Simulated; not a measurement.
# As13B4, r2SCAN: a self-consistent calculation at fixed positions

Program: an electronic-structure code (development build), plane waves with its own PAW datasets. The system is an isolated atom, molecule or cluster in a periodic box.

## Input

Lengths are in Å, energies in eV and positions fractional. Keys for the starting density, mixing and convergence are left out.

```yaml
crystal:
  lattice:
    - [12.633286, 0.0, 0.0]
    - [0.0, 12.633286, 0.0]
    - [0.0, 0.0, 12.633286]
  atoms:
    - { symbol: As, position: [0.5, 0.319874251, 0.319874251] }
    - { symbol: As, position: [0.680125749, 0.5, 0.319874251] }
    - { symbol: As, position: [0.680125749, 0.319874251, 0.5] }
    - { symbol: As, position: [0.319874251, 0.5, 0.319874251] }
    - { symbol: As, position: [0.5, 0.680125749, 0.319874251] }
    - { symbol: As, position: [0.319874251, 0.319874251, 0.5] }
    - { symbol: B, position: [0.409937126, 0.409937126, 0.409937126] }
    - { symbol: As, position: [0.5, 0.5, 0.5] }
    - { symbol: B, position: [0.590062874, 0.590062874, 0.409937126] }
    - { symbol: As, position: [0.680125749, 0.680125749, 0.5] }
    - { symbol: As, position: [0.5, 0.319874251, 0.680125749] }
    - { symbol: B, position: [0.590062874, 0.409937126, 0.590062874] }
    - { symbol: As, position: [0.680125749, 0.5, 0.680125749] }
    - { symbol: As, position: [0.319874251, 0.680125749, 0.5] }
    - { symbol: As, position: [0.319874251, 0.5, 0.680125749] }
    - { symbol: B, position: [0.409937126, 0.590062874, 0.590062874] }
    - { symbol: As, position: [0.5, 0.680125749, 0.680125749] }
kpoints:
  mp_grid: { grid: [1, 1, 1], shift: [0.0, 0.0, 0.0] }
magnetization:
  spin_polarized: true
scf:
  occupations: { method: gaussian, width: 0.0811 }
hamiltonian:
  pseudopotentials: { kind: paw }
  xc: r2scan
basis:
  ecutwfc: 500
```

## Result

- Free energy: -63849.8347 eV per cell, -3755.8726 eV per atom (its zero depends on the PAW datasets)
- Energy extrapolated to zero smearing: -63849.8246 eV per cell
- Valence electrons: 207
- k-points at the start of the run: 1 (the crystal's symmetry wasn't imposed)
- Spin: collinear

Electrons near each atom are the smooth valence density's integral over a sphere (radii in Å: As 1.40, B 1.15). The spheres may overlap, only waves up to 11 Å⁻¹ are summed, and the values aren't ionic charges. The spin moments are the program's own, from other spheres that don't overlap.

| Atom | Electrons | Spin moment, μB |
|---|---|---|
| As 1 | 13.84 | -0.04 |
| As 2 | 13.83 | 0.12 |
| As 3 | 13.84 | 0.09 |
| As 4 | 13.84 | 0.10 |
| As 5 | 13.85 | -0.01 |
| As 6 | 13.83 | 0.11 |
| B 7 | 3.42 | 0.01 |
| As 8 | 14.82 | 0.02 |
| B 9 | 3.42 | 0.02 |
| As 10 | 13.83 | 0.10 |
| As 11 | 13.84 | 0.09 |
| B 12 | 3.42 | 0.02 |
| As 13 | 13.84 | -0.03 |
| As 14 | 13.85 | 0.03 |
| As 15 | 13.84 | -0.03 |
| B 16 | 3.42 | 0.01 |
| As 17 | 13.83 | 0.10 |

Long-wave Fourier components of the smooth valence density, as its integral over the cell times exp(-iG·r), in electrons:

| h k l | d, Å | Re | Im |
|---|---|---|---|
| 0 0 1 | 12.633 | -132 | -0.01 |
| 0 1 0 | 12.633 | -132 | 0.02 |
| 1 0 0 | 12.633 | -132 | -0.03 |
| 0 1 1 | 8.933 | 80.5 | -0.04 |
| 0 1 -1 | 8.933 | 80.4 | 0.00 |
| 1 0 1 | 8.933 | 80.4 | 0.07 |
| 1 0 -1 | 8.933 | 80.4 | -0.01 |
| 1 1 0 | 8.933 | 80.5 | 0.02 |
| 1 -1 0 | 8.933 | 80.4 | 0.03 |
| 1 1 1 | 7.294 | -50.1 | 1.40 |
| 1 1 -1 | 7.294 | -50.1 | -1.40 |
| 1 -1 1 | 7.294 | -50.0 | -1.45 |
| 1 -1 -1 | 7.294 | -50.0 | 1.40 |
| 0 0 2 | 6.317 | 2.95 | 0.00 |

This state isn't known to be the ground state.
